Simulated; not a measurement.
# Al2Ag2Se4, PBE: a self-consistent calculation at fixed positions

Program: an electronic-structure code (development build), plane waves with its own PAW datasets. The cell is a known structure type with other elements put in, at an estimated volume. It was generated, and needn't be a real material.

## Input

Lengths are in Å, energies in eV and positions fractional. Keys for the starting density, mixing and convergence are left out.

```yaml
crystal:
  lattice:
    - [0.0, 6.068938, 0.0]
    - [6.068938, 0.0, 0.0]
    - [3.034469, 3.034469, -5.701678]
  atoms:
    - { symbol: Al, position: [0.5, 0.5, 0.0] }
    - { symbol: Al, position: [0.25, 0.75, 0.5] }
    - { symbol: Ag, position: [0.0, 0.0, 0.0] }
    - { symbol: Ag, position: [0.75, 0.25, 0.5] }
    - { symbol: Se, position: [0.375, 0.385, 0.75] }
    - { symbol: Se, position: [0.615, 0.125, 0.25] }
    - { symbol: Se, position: [0.875, 0.865, 0.75] }
    - { symbol: Se, position: [0.135, 0.625, 0.25] }
kpoints:
  mp_grid: { grid: [4, 4, 3], shift: [0.0, 0.0, 0.0] }
magnetization:
  spin_polarized: false
scf:
  occupations: { method: fermi_dirac }
  lower_state_search: "off"
hamiltonian:
  pseudopotentials: { kind: paw }
  xc: pbe
basis:
  ecutwfc: 420
```

## Result

- Free energy: -38136.9406 eV per cell, -4767.1176 eV per atom (its zero depends on the PAW datasets)
- Energy extrapolated to zero smearing: -38136.9382 eV per cell
- Valence electrons: 108
- k-points at the start of the run: 17
- Spin: not polarised

Electrons near each atom are the smooth valence density's integral over a sphere (radii in Å: Al 1.40, Ag 1.40, Se 1.40). The spheres may overlap, only waves up to 11 Å⁻¹ are summed, and the values aren't ionic charges.

| Atom | Electrons |
|---|---|
| Al 1 | 1.95 |
| Al 2 | 1.95 |
| Ag 3 | 18.11 |
| Ag 4 | 18.11 |
| Se 5 | 15.09 |
| Se 6 | 15.09 |
| Se 7 | 15.09 |
| Se 8 | 15.09 |

Long-wave Fourier components of the smooth valence density, as its integral over the cell times exp(-iG·r), in electrons:

| h k l | d, Å | Re | Im |
|---|---|---|---|
| 0 1 0 | 5.357 | 13.6 | -13.6 |
| 0 1 1 | 5.357 | 13.6 | 13.6 |
| 1 0 0 | 5.357 | 13.6 | 13.6 |
| 1 0 1 | 5.357 | 13.6 | -13.6 |
| 1 1 0 | 3.429 | 28.9 | 47.1 |
| 1 1 2 | 3.429 | 28.9 | -47.1 |
| 1 -1 1 | 3.429 | 28.9 | 47.1 |
| 1 -1 -1 | 3.429 | 28.9 | -47.1 |
| 0 1 2 | 3.221 | 13.8 | -13.8 |
| 0 1 -1 | 3.221 | 13.8 | 13.8 |
| 1 0 2 | 3.221 | 13.8 | 13.8 |
| 1 0 -1 | 3.221 | 13.8 | -13.8 |
| 0 2 1 | 3.034 | -17.3 | 0.00 |
| 2 0 1 | 3.034 | -17.3 | 0.00 |

This state isn't known to be the ground state.
